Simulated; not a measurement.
# Sr2NiBr, PBE: a self-consistent calculation at fixed positions

Program: an electronic-structure code (development build), plane waves with its own PAW datasets. The cell is a known structure type with other elements put in, at an estimated volume. It was generated, and needn't be a real material.

## Input

Lengths are in Å, energies in eV and positions fractional. Keys for the starting density, mixing and convergence are left out.

```yaml
crystal:
  lattice:
    - [4.02366408, 0.0, 0.0]
    - [-2.01183255, 3.48459748, 0.0]
    - [0.0, -2.32306126, 7.44827143]
  atoms:
    - { symbol: Sr, position: [0.2277, 0.4554, 0.6831] }
    - { symbol: Sr, position: [0.7723, 0.5446, 0.3169] }
    - { symbol: Ni, position: [0.5, 0.0, 0.5], spin: 2, spin_axis: [1.0, 0.0, 0.0] }
    - { symbol: Br, position: [0.0, 0.0, 0.0] }
kpoints:
  mp_grid: { grid: [5, 5, 3], shift: [0.0, 0.0, 0.5] }
magnetization:
  noncollinear: true
  spin_orbit: false
  spin_spiral: { q: [0.166667, 0.0, 0.0] }
scf:
  occupations: { method: fermi_dirac, width: 0.0186 }
hamiltonian:
  pseudopotentials: { kind: paw }
  xc: pbe
basis:
  ecutwfc: 420
```

## Result

- Free energy: -15713.3166 eV per cell, -3928.3292 eV per atom (its zero depends on the PAW datasets)
- Energy extrapolated to zero smearing: -15713.3147 eV per cell
- Valence electrons: 45
- k-points at the start of the run: 38
- Spin: spinor wavefunctions, with every site's spin moment under 0.01 μB

Electrons near each atom are the smooth valence density's integral over a sphere (radii in Å: Sr 1.40, Ni 1.38, Br 1.40). The spheres may overlap, only waves up to 11 Å⁻¹ are summed, and the values aren't ionic charges.

| Atom | Electrons |
|---|---|
| Sr 1 | 8.23 |
| Sr 2 | 8.23 |
| Ni 3 | 17.73 |
| Br 4 | 6.12 |

Long-wave Fourier components of the smooth valence density, as its integral over the cell times exp(-iG·r), in electrons:

| h k l | d, Å | Re | Im |
|---|---|---|---|
| 0 0 1 | 7.448 | -18.1 | 0.00 |
| 0 0 2 | 3.724 | 11.3 | 0.00 |
| 0 1 -1 | 3.443 | -9.45 | 0.00 |
| 1 0 0 | 3.443 | -9.46 | 0.00 |
| 1 -1 0 | 3.443 | -9.45 | 0.00 |
| 0 1 0 | 3.327 | 7.80 | 0.00 |
| 1 -1 1 | 3.327 | 7.81 | 0.00 |
| 1 0 -1 | 3.327 | 7.83 | 0.00 |
| 0 1 -2 | 2.957 | 24.1 | 0.00 |
| 1 0 1 | 2.957 | 24.1 | 0.00 |
| 1 -1 -1 | 2.957 | 24.1 | 0.00 |
| 0 1 1 | 2.748 | -5.34 | 0.00 |
| 1 0 -2 | 2.748 | -5.36 | 0.00 |
| 1 -1 2 | 2.748 | -5.34 | 0.00 |

This state isn't known to be the ground state.
